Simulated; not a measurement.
# F3Pb2, a composed functional: a self-consistent calculation at fixed positions

Program: an electronic-structure code (development build), plane waves with its own PAW datasets. The cell is a crystal's, with a point defect. It was generated, and needn't be a real material.

## Input

Lengths are in Å, energies in eV and positions fractional. Keys for the starting density, mixing and convergence are left out.

```yaml
crystal:
  lattice:
    - [-2.873827, 0.036032, 2.816908]
    - [2.910335, -0.063436, 2.853416]
    - [-0.099468, 6.076497, -0.027404]
  atoms:
    - { symbol: F, position: [0.948423, 0.497171, 0.222924] }
    - { symbol: F, position: [0.011687, 0.538504, 0.730664] }
    - { symbol: F, position: [0.470043, 0.991747, 0.239869] }
    - { symbol: Pb, position: [0.968591, 0.045435, 0.02349] }
    - { symbol: Pb, position: [0.473637, 0.452653, 0.494351] }
kpoints:
  mp_grid: { grid: [5, 5, 3], shift: [0.0, 0.0, 0.0] }
magnetization:
  spin_polarized: false
scf:
  occupations: { method: fermi_dirac, width: 0.0783 }
  lower_state_search: "off"
hamiltonian:
  pseudopotentials: { kind: paw }
  xc: { exchange: { slater: 0.21, rpbe: 0.79 }, correlation: lda }
basis:
  ecutwfc: 420
```

## Result

- Free energy: -26306.3487 eV per cell, -5261.2697 eV per atom (its zero depends on the PAW datasets)
- Energy extrapolated to zero smearing: -26306.3279 eV per cell
- Valence electrons: 49
- k-points at the start of the run: 38
- Spin: not polarised

Electrons near each atom are the smooth valence density's integral over a sphere (radii in Å: F 0.96, Pb 1.40). The spheres may overlap, only waves up to 11 Å⁻¹ are summed, and the values aren't ionic charges.

| Atom | Electrons |
|---|---|
| F 1 | 6.74 |
| F 2 | 6.70 |
| F 3 | 6.72 |
| Pb 4 | 11.88 |
| Pb 5 | 11.84 |

Long-wave Fourier components of the smooth valence density, as its integral over the cell times exp(-iG·r), in electrons:

| h k l | d, Å | Re | Im |
|---|---|---|---|
| 0 0 1 | 6.074 | 0.58 | -8.58 |
| 0 1 0 | 4.074 | -5.90 | -3.72 |
| 1 0 0 | 4.023 | 5.81 | 0.64 |
| 0 1 -1 | 3.431 | 17.7 | 6.48 |
| 1 0 1 | 3.380 | 17.6 | 8.45 |
| 0 1 1 | 3.337 | 14.2 | -6.54 |
| 1 0 -1 | 3.328 | 14.7 | -1.91 |
| 0 0 2 | 3.037 | -1.30 | -5.55 |
| 1 -1 0 | 2.891 | -2.46 | -0.93 |
| 1 1 0 | 2.835 | -2.08 | 1.13 |
| 1 -1 1 | 2.645 | -2.20 | 7.43 |
| 1 1 -1 | 2.578 | 4.49 | -7.58 |
| 1 -1 -1 | 2.577 | -0.28 | -0.21 |
| 1 1 1 | 2.560 | -4.35 | -0.21 |

This state isn't known to be the ground state.
